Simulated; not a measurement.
# F6ZrPb, PBEsol: a self-consistent calculation at fixed positions

Program: an electronic-structure code (development build), plane waves with its own PAW datasets. The cell is a known structure type with other elements put in, at an estimated volume, with no exact symmetry. It was generated, and needn't be a real material.

## Input

Lengths are in Å, energies in eV and positions fractional. Keys for the starting density, mixing and convergence are left out.

```yaml
crystal:
  lattice:
    - [4.60091719, 0.00260197, 0.08780575]
    - [-0.54457415, 4.65601944, -0.05420662]
    - [-0.46112219, -0.67216551, 4.67756299]
  atoms:
    - { symbol: F, position: [0.287867, 0.281818, 0.893709] }
    - { symbol: F, position: [0.860209, 0.254545, 0.240695] }
    - { symbol: F, position: [0.238594, 0.858843, 0.261325] }
    - { symbol: F, position: [0.716951, 0.710129, 0.1062] }
    - { symbol: F, position: [0.722979, 0.14309, 0.732948] }
    - { symbol: F, position: [0.150069, 0.748915, 0.737364] }
    - { symbol: Zr, position: [0.532542, 0.4888, 0.496088] }
    - { symbol: Pb, position: [0.988519, 0.982284, 0.99595] }
kpoints:
  mp_grid: { grid: [4, 4, 4], shift: [0.5, 0.5, 0.5] }
magnetization:
  spin_polarized: false
scf:
  occupations: { method: fermi_dirac, width: 0.0614 }
  lower_state_search: "off"
hamiltonian:
  pseudopotentials: { kind: paw }
  xc: pbesol
basis:
  ecutwfc: 420
```

## Result

- Free energy: -20680.0880 eV per cell, -2585.0110 eV per atom (its zero depends on the PAW datasets)
- Energy extrapolated to zero smearing: -20680.0498 eV per cell
- Valence electrons: 68
- k-points at the start of the run: 32
- Spin: not polarised

Electrons near each atom are the smooth valence density's integral over a sphere (radii in Å: F 0.96, Zr 1.40, Pb 1.40). The spheres may overlap, only waves up to 11 Å⁻¹ are summed, and the values aren't ionic charges.

| Atom | Electrons |
|---|---|
| F 1 | 6.74 |
| F 2 | 6.88 |
| F 3 | 6.83 |
| F 4 | 6.83 |
| F 5 | 6.77 |
| F 6 | 6.86 |
| Zr 7 | 9.65 |
| Pb 8 | 14.06 |

Long-wave Fourier components of the smooth valence density, as its integral over the cell times exp(-iG·r), in electrons:

| h k l | d, Å | Re | Im |
|---|---|---|---|
| 0 0 1 | 4.679 | 10.6 | 0.10 |
| 0 1 0 | 4.603 | 6.75 | 0.43 |
| 1 0 0 | 4.550 | 6.35 | 2.09 |
| 0 1 -1 | 3.562 | 8.23 | 0.12 |
| 1 -1 0 | 3.466 | 7.95 | -3.70 |
| 1 0 -1 | 3.431 | 8.26 | 1.06 |
| 1 0 1 | 3.115 | 16.0 | -1.62 |
| 0 1 1 | 3.058 | 14.9 | 1.16 |
| 1 1 0 | 3.046 | 19.9 | 1.08 |
| 1 -1 1 | 2.841 | 10.9 | 0.55 |
| 1 1 -1 | 2.770 | 9.50 | 1.80 |
| 1 -1 -1 | 2.733 | 10.5 | 2.10 |
| 1 1 1 | 2.380 | -20.5 | 0.46 |
| 0 0 2 | 2.340 | -6.34 | -1.12 |

This state isn't known to be the ground state.
